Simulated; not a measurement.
# AlFI5, PBE: a self-consistent calculation at fixed positions

Program: an electronic-structure code (development build), plane waves with its own PAW datasets. The system is an isolated atom, molecule or cluster in a periodic box.

## Input

Lengths are in Å, energies in eV and positions fractional. Keys for the starting density, mixing and convergence are left out.

```yaml
crystal:
  lattice:
    - [13.422498, 0.0, 0.0]
    - [0.0, 13.422498, 0.0]
    - [0.0, 0.0, 13.422498]
  atoms:
    - { symbol: Al, position: [0.5, 0.5, 0.5] }
    - { symbol: F, position: [0.629893542, 0.5, 0.5] }
    - { symbol: I, position: [0.5, 0.677794539, 0.5] }
    - { symbol: I, position: [0.322205461, 0.5, 0.5] }
    - { symbol: I, position: [0.5, 0.322205461, 0.5] }
    - { symbol: I, position: [0.5, 0.5, 0.677794539] }
    - { symbol: I, position: [0.5, 0.5, 0.322205461] }
kpoints:
  mp_grid: { grid: [1, 1, 1], shift: [0.0, 0.0, 0.0] }
magnetization:
  spin_polarized: false
scf:
  occupations: { method: fermi_dirac }
  lower_state_search: "off"
hamiltonian:
  pseudopotentials: { kind: paw }
  xc: pbe
total_charge: -1
basis:
  ecutwfc: 420
```

## Result

- Free energy: -38912.6800 eV per cell, -5558.9543 eV per atom (its zero depends on the PAW datasets)
- Energy extrapolated to zero smearing: -38912.5122 eV per cell
- Valence electrons: 96
- k-points at the start of the run: 1
- Spin: not polarised

Electrons near each atom are the smooth valence density's integral over a sphere (radii in Å: Al 1.40, F 0.96, I 1.40). The spheres may overlap, only waves up to 11 Å⁻¹ are summed, and the values aren't ionic charges.

| Atom | Electrons |
|---|---|
| Al 1 | 3.85 |
| F 2 | 6.75 |
| I 3 | 15.18 |
| I 4 | 15.21 |
| I 5 | 15.18 |
| I 6 | 15.18 |
| I 7 | 15.18 |

Long-wave Fourier components of the smooth valence density, as its integral over the cell times exp(-iG·r), in electrons:

| h k l | d, Å | Re | Im |
|---|---|---|---|
| 0 0 1 | 13.422 | -74.2 | 0.00 |
| 0 1 0 | 13.422 | -74.2 | 0.00 |
| 1 0 0 | 13.422 | -81.2 | -9.74 |
| 0 1 1 | 9.491 | 53.7 | 0.00 |
| 0 1 -1 | 9.491 | 53.7 | 0.00 |
| 1 0 1 | 9.491 | 60.5 | 9.33 |
| 1 0 -1 | 9.491 | 60.5 | 9.33 |
| 1 1 0 | 9.491 | 60.5 | 9.33 |
| 1 -1 0 | 9.491 | 60.5 | 9.33 |
| 1 1 1 | 7.750 | -41.0 | -8.95 |
| 1 1 -1 | 7.750 | -41.0 | -8.95 |
| 1 -1 1 | 7.750 | -41.0 | -8.95 |
| 1 -1 -1 | 7.750 | -41.0 | -8.95 |
| 0 0 2 | 6.711 | 35.6 | 0.00 |

This state isn't known to be the ground state.
